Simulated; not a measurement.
# TlS2Cr, r2SCAN: a self-consistent calculation at fixed positions

Program: an electronic-structure code (development build), plane waves with its own PAW datasets. The cell is a slab in vacuum. It was generated, and needn't be a real material.

## Input

Lengths are in Å, energies in eV and positions fractional. Keys for the starting density, mixing and convergence are left out.

```yaml
crystal:
  lattice:
    - [7.505692, 0.0, 0.0]
    - [0.781339, -3.536355, 0.0]
    - [0.0, 0.0, 9.997999]
  atoms:
    - { symbol: Tl, position: [0.46949, 0.652659, 0.102781] }
    - { symbol: S, position: [0.138343, 0.286752, 0.159622] }
    - { symbol: Cr, position: [0.970384, 0.858587, 0.039461] }
    - { symbol: S, position: [0.754306, 0.986209, 0.238833] }
kpoints:
  mp_grid: { grid: [3, 5, 1], shift: [0.0, 0.5, 0.0] }
magnetization:
  spin_polarized: false
scf:
  occupations: { method: fermi_dirac }
  lower_state_search: "off"
hamiltonian:
  pseudopotentials: { kind: paw }
  xc: r2scan
basis:
  ecutwfc: 500
```

## Result

- Free energy: -16648.9536 eV per cell, -4162.2384 eV per atom (its zero depends on the PAW datasets)
- Energy extrapolated to zero smearing: -16648.8275 eV per cell
- Valence electrons: 39
- k-points at the start of the run: 8
- Spin: not polarised

Electrons near each atom are the smooth valence density's integral over a sphere (radii in Å: Tl 1.40, S 1.32, Cr 1.40). The spheres may overlap, only waves up to 11 Å⁻¹ are summed, and the values aren't ionic charges.

| Atom | Electrons |
|---|---|
| Tl 1 | 11.16 |
| S 2 | 5.14 |
| Cr 3 | 12.81 |
| S 4 | 5.03 |

Long-wave Fourier components of the smooth valence density, as its integral over the cell times exp(-iG·r), in electrons:

| h k l | d, Å | Re | Im |
|---|---|---|---|
| 0 0 1 | 9.998 | 25.9 | -21.1 |
| 1 0 0 | 7.329 | 4.93 | 1.45 |
| 1 0 1 | 5.911 | 6.09 | -0.76 |
| 1 0 -1 | 5.911 | 3.75 | -1.64 |
| 0 0 2 | 4.999 | 6.82 | -20.2 |
| 1 0 2 | 4.130 | 3.01 | -0.46 |
| 1 0 -2 | 4.130 | 8.56 | -2.44 |
| 2 0 0 | 3.664 | 13.4 | 3.55 |
| 0 1 0 | 3.536 | 4.30 | 11.5 |
| 1 1 0 | 3.494 | 7.38 | 5.10 |
| 2 0 1 | 3.441 | 14.6 | 1.06 |
| 2 0 -1 | 3.441 | 14.3 | 7.21 |
| 0 1 1 | 3.334 | 5.81 | 9.39 |
| 0 1 -1 | 3.334 | -1.11 | 12.2 |

This state isn't known to be the ground state.
